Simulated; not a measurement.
# Cu2Bi2S4, a composed functional: a self-consistent calculation at fixed positions

Program: an electronic-structure code (development build), plane waves with its own PAW datasets. The cell is a known structure type with other elements put in, at an estimated volume. It was generated, and needn't be a real material.

## Input

Lengths are in Å, energies in eV and positions fractional. Keys for the starting density, mixing and convergence are left out.

```yaml
crystal:
  lattice:
    - [0.0, 5.767311, 0.0]
    - [5.767311, 0.0, 0.0]
    - [2.883656, 2.883656, -5.648393]
  atoms:
    - { symbol: Cu, position: [0.0, 0.0, 0.0] }
    - { symbol: Cu, position: [0.75, 0.25, 0.5] }
    - { symbol: Bi, position: [0.5, 0.5, 0.0] }
    - { symbol: Bi, position: [0.25, 0.75, 0.5] }
    - { symbol: S, position: [0.375, 0.37885, 0.75] }
    - { symbol: S, position: [0.62115, 0.125, 0.25] }
    - { symbol: S, position: [0.875, 0.87115, 0.75] }
    - { symbol: S, position: [0.12885, 0.625, 0.25] }
kpoints:
  mp_grid: { grid: [2, 2, 2], shift: [0, 0, 0] }
magnetization:
  spin_polarized: false
scf:
  occupations: { method: fermi_dirac, width: 0.012 }
hamiltonian:
  pseudopotentials: { kind: paw }
  xc: { exchange: pbe, correlation: pbe, exx: { coeff: 0.335 } }
basis:
  ecutwfc: 420
```

## Result

The hybrid ran on the mesh above. Its free energy and density were then corrected to a 4×4×3 mesh, by adding the change that a PBE run showed between the two meshes.

- Free energy: -41654.0562 eV per cell, -5206.7570 eV per atom (its zero depends on the PAW datasets)
- Valence electrons: 92
- k-points at the start of the run: 4
- Spin: not polarised

Electrons near each atom are the smooth valence density's integral over a sphere (radii in Å: Cu 1.40, Bi 1.40, S 1.32). The spheres may overlap, only waves up to 11 Å⁻¹ are summed, and the values aren't ionic charges.

| Atom | Electrons |
|---|---|
| Cu 1 | 18.31 |
| Cu 2 | 18.31 |
| Bi 3 | 12.95 |
| Bi 4 | 12.95 |
| S 5 | 5.52 |
| S 6 | 5.52 |
| S 7 | 5.52 |
| S 8 | 5.52 |

Long-wave Fourier components of the smooth valence density, as the integral over the cell of the density times exp(-iG·r), in electrons:

| h k l | d, Å | Re | Im |
|---|---|---|---|
| 0 1 0 | 5.137 | 5.50 | -5.50 |
| 1 0 0 | 5.137 | 5.50 | 5.50 |
| 0 1 1 | 5.137 | 5.50 | 5.50 |
| 1 0 1 | 5.137 | 5.50 | -5.50 |
| 1 1 0 | 3.306 | 47.7 | 12.5 |
| 1 1 2 | 3.306 | 47.7 | -12.5 |
| 1 -1 1 | 3.306 | 47.7 | 12.5 |
| 1 -1 -1 | 3.306 | 47.7 | -12.5 |
| 0 1 -1 | 3.153 | 6.81 | 6.81 |
| 1 0 -1 | 3.153 | 6.81 | -6.81 |
| 0 1 2 | 3.153 | 6.81 | -6.81 |
| 1 0 2 | 3.153 | 6.81 | 6.81 |
| 0 2 1 | 2.884 | 34.1 | 0.00 |
| 2 0 1 | 2.884 | 34.1 | 0.00 |

This state isn't known to be the ground state.
